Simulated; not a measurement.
# Li4Y2, HSE06: a self-consistent calculation at fixed positions

Program: an electronic-structure code (development build), plane waves with its own PAW datasets. The cell is a known structure type with other elements put in, at an estimated volume. It was generated, and needn't be a real material.

## Input

Lengths are in Å, energies in eV and positions fractional. Keys for the starting density, mixing and convergence are left out.

```yaml
crystal:
  lattice:
    - [5.552416, 0.0, 0.0]
    - [0.0, 5.552416, 0.0]
    - [0.0, 0.0, 3.73976]
  atoms:
    - { symbol: Li, position: [0.305, 0.305, 0.0] }
    - { symbol: Li, position: [0.195, 0.805, 0.5] }
    - { symbol: Li, position: [0.695, 0.695, 0.0] }
    - { symbol: Li, position: [0.805, 0.195, 0.5] }
    - { symbol: "Y", position: [0.0, 0.0, 0.0] }
    - { symbol: "Y", position: [0.5, 0.5, 0.5] }
kpoints:
  mp_grid: { grid: [2, 2, 4], shift: [0, 0, 0] }
magnetization:
  spin_polarized: false
scf:
  occupations: { method: fermi_dirac }
hamiltonian:
  pseudopotentials: { kind: paw }
  xc: hse06
basis:
  ecutwfc: 420
```

## Result

The hybrid ran on the mesh above. Its free energy and density were then corrected to a 3×3×5 mesh, by adding the change that a PBE run showed between the two meshes.

- Free energy: -8511.7272 eV per cell, -1418.6212 eV per atom (its zero depends on the PAW datasets)
- Valence electrons: 34
- k-points at the start of the run: 9
- Spin: not polarised

Electrons near each atom are the smooth valence density's integral over a sphere (radii in Å: Li 1.40, Y 1.40). The spheres may overlap, only waves up to 11 Å⁻¹ are summed, and the values aren't ionic charges.

| Atom | Electrons |
|---|---|
| Li 1 | 3.04 |
| Li 2 | 3.04 |
| Li 3 | 3.04 |
| Li 4 | 3.04 |
| Y 5 | 9.05 |
| Y 6 | 9.05 |

Long-wave Fourier components of the smooth valence density, as its integral over the cell times exp(-iG·r), in electrons:

| h k l | d, Å | Re | Im |
|---|---|---|---|
| 1 1 0 | 3.926 | 14.4 | 0.00 |
| 1 -1 0 | 3.926 | 14.4 | 0.00 |
| 0 1 1 | 3.102 | 7.90 | 0.00 |
| 0 1 -1 | 3.102 | 7.90 | 0.00 |
| 1 0 1 | 3.102 | 7.90 | 0.00 |
| 1 0 -1 | 3.102 | 7.90 | 0.00 |
| 0 2 0 | 2.776 | 4.41 | 0.00 |
| 2 0 0 | 2.776 | 4.41 | 0.00 |
| 1 1 1 | 2.708 | -5.74 | 0.00 |
| 1 1 -1 | 2.708 | -5.74 | 0.00 |
| 1 -1 1 | 2.708 | 5.74 | 0.00 |
| 1 -1 -1 | 2.708 | 5.74 | 0.00 |
| 1 2 0 | 2.483 | 3.71 | 0.00 |
| 1 -2 0 | 2.483 | -3.71 | 0.00 |

This state isn't known to be the ground state.
